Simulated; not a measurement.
# Rh2Sr2Bi4, a composed functional: a self-consistent calculation at fixed positions

Program: an electronic-structure code (development build), plane waves with its own PAW datasets. The cell is a known structure type with other elements put in, at an estimated volume. It was generated, and needn't be a real material.

## Input

Lengths are in Å, energies in eV and positions fractional. Keys for the starting density, mixing and convergence are left out.

```yaml
crystal:
  lattice:
    - [0.0, 4.533391, 0.0]
    - [4.533391, 0.0, 0.0]
    - [2.266695, 2.266695, -11.447306]
  atoms:
    - { symbol: Rh, position: [0.75, 0.25, 0.5] }
    - { symbol: Rh, position: [0.25, 0.75, 0.5] }
    - { symbol: Sr, position: [0.1143, 0.1143, 0.7714] }
    - { symbol: Sr, position: [0.8857, 0.8857, 0.2286] }
    - { symbol: Bi, position: [0.3265, 0.3265, 0.347] }
    - { symbol: Bi, position: [0.6735, 0.6735, 0.653] }
    - { symbol: Bi, position: [0.5, 0.0, 0.0] }
    - { symbol: Bi, position: [0.0, 0.5, 0.0] }
kpoints:
  mp_grid: { grid: [3, 3, 1], shift: [0, 0, 0] }
magnetization:
  spin_polarized: false
scf:
  occupations: { method: fermi_dirac }
hamiltonian:
  pseudopotentials: { kind: paw }
  xc:
    exchange: pbe
    correlation: pbe
    exx: [{ coeff: 0.354, omega: 0.467 }, { coeff: 0.103 }]
basis:
  ecutwfc: 420
```

## Result

The hybrid ran on the mesh above. Its free energy and density were then corrected to a 4×4×2 mesh, by adding the change that a PBE run showed between the two meshes.

- Free energy: -69512.1685 eV per cell, -8689.0211 eV per atom (its zero depends on the PAW datasets)
- Valence electrons: 114
- k-points at the start of the run: 4
- Spin: not polarised

Electrons near each atom are the smooth valence density's integral over a sphere (radii in Å: Rh 1.40, Sr 1.40, Bi 1.40). The spheres may overlap, only waves up to 11 Å⁻¹ are summed, and the values aren't ionic charges.

| Atom | Electrons |
|---|---|
| Rh 1 | 16.01 |
| Rh 2 | 16.01 |
| Sr 3 | 8.01 |
| Sr 4 | 8.01 |
| Bi 5 | 12.86 |
| Bi 6 | 12.86 |
| Bi 7 | 12.89 |
| Bi 8 | 12.89 |

Long-wave Fourier components of the smooth valence density, as its integral over the cell times exp(-iG·r), in electrons:

| h k l | d, Å | Re | Im |
|---|---|---|---|
| 0 0 1 | 11.447 | -18.2 | 0.00 |
| 0 0 2 | 5.724 | 31.3 | 0.00 |
| 0 1 0 | 4.447 | -0.19 | 0.00 |
| 0 1 1 | 4.447 | -0.18 | 0.00 |
| 1 0 0 | 4.447 | -0.19 | 0.00 |
| 1 0 1 | 4.447 | -0.18 | 0.00 |
| 0 1 -1 | 3.898 | 13.2 | 0.00 |
| 1 0 -1 | 3.898 | 13.2 | 0.00 |
| 0 1 2 | 3.898 | 13.2 | 0.00 |
| 1 0 2 | 3.898 | 13.2 | 0.00 |
| 0 0 3 | 3.816 | 8.52 | 0.00 |
| 0 1 3 | 3.222 | -20.2 | 0.00 |
| 0 1 -2 | 3.222 | -20.2 | 0.00 |
| 1 0 3 | 3.222 | -20.2 | 0.00 |

This state isn't known to be the ground state.
